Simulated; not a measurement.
# Pb4Zr4Gd4, PBE: a self-consistent calculation at fixed positions

Program: an electronic-structure code (development build), plane waves with its own PAW datasets. The cell is a known structure type with other elements put in, at an estimated volume. It was generated, and needn't be a real material.

## Input

Lengths are in Å, energies in eV and positions fractional. Keys for the starting density, mixing and convergence are left out.

```yaml
crystal:
  lattice:
    - [8.061507, 0.0, 0.0]
    - [0.0, 4.916108, 0.0]
    - [0.0, 0.0, 9.227768]
  atoms:
    - { symbol: Pb, position: [0.2622, 0.25, 0.3887] }
    - { symbol: Pb, position: [0.2378, 0.75, 0.8887] }
    - { symbol: Pb, position: [0.7622, 0.25, 0.1113] }
    - { symbol: Pb, position: [0.7378, 0.75, 0.6113] }
    - { symbol: Zr, position: [0.0218, 0.25, 0.6801] }
    - { symbol: Zr, position: [0.4782, 0.75, 0.1801] }
    - { symbol: Zr, position: [0.5218, 0.25, 0.8199] }
    - { symbol: Zr, position: [0.9782, 0.75, 0.3199] }
    - { symbol: Gd, position: [0.1492, 0.25, 0.0693] }
    - { symbol: Gd, position: [0.3508, 0.75, 0.5693] }
    - { symbol: Gd, position: [0.6492, 0.25, 0.4307] }
    - { symbol: Gd, position: [0.8508, 0.75, 0.9307] }
kpoints:
  mp_grid: { grid: [3, 4, 2], shift: [0.0, 0.5, 0.5] }
magnetization:
  spin_polarized: false
scf:
  occupations: { method: fermi_dirac }
  lower_state_search: "off"
hamiltonian:
  pseudopotentials: { kind: paw }
  xc: pbe
basis:
  ecutwfc: 420
```

## Result

- Free energy: -101661.1227 eV per cell, -8471.7602 eV per atom (its zero depends on the PAW datasets)
- Energy extrapolated to zero smearing: -101659.3473 eV per cell
- Valence electrons: 176
- k-points at the start of the run: 4
- Spin: not polarised

Electrons near each atom are the smooth valence density's integral over a sphere (radii in Å: Pb 1.40, Zr 1.40, Gd 1.40). The spheres may overlap, only waves up to 11 Å⁻¹ are summed, and the values aren't ionic charges.

| Atom | Electrons |
|---|---|
| Pb 1 | 12.20 |
| Pb 2 | 12.20 |
| Pb 3 | 12.20 |
| Pb 4 | 12.20 |
| Zr 5 | 9.72 |
| Zr 6 | 9.72 |
| Zr 7 | 9.72 |
| Zr 8 | 9.72 |
| Gd 9 | 15.88 |
| Gd 10 | 15.88 |
| Gd 11 | 15.88 |
| Gd 12 | 15.88 |

Long-wave Fourier components of the smooth valence density, as its integral over the cell times exp(-iG·r), in electrons:

| h k l | d, Å | Re | Im |
|---|---|---|---|
| 1 0 1 | 6.071 | 19.3 | 0.00 |
| 1 0 -1 | 6.071 | 19.3 | 0.00 |
| 0 0 2 | 4.614 | 21.3 | 0.00 |
| 0 1 1 | 4.339 | -19.2 | 0.00 |
| 0 1 -1 | 4.339 | 19.2 | 0.00 |
| 2 0 0 | 4.031 | -23.8 | 0.00 |
| 1 0 2 | 4.004 | 2.82 | 0.00 |
| 1 0 -2 | 4.004 | -2.82 | 0.00 |
| 1 1 1 | 3.821 | -6.40 | 0.00 |
| 1 1 -1 | 3.821 | -6.40 | 0.00 |
| 1 -1 1 | 3.821 | 6.40 | 0.00 |
| 1 -1 -1 | 3.821 | 6.40 | 0.00 |
| 2 0 1 | 3.694 | -9.27 | 0.00 |
| 2 0 -1 | 3.694 | 9.27 | 0.00 |

This state isn't known to be the ground state.
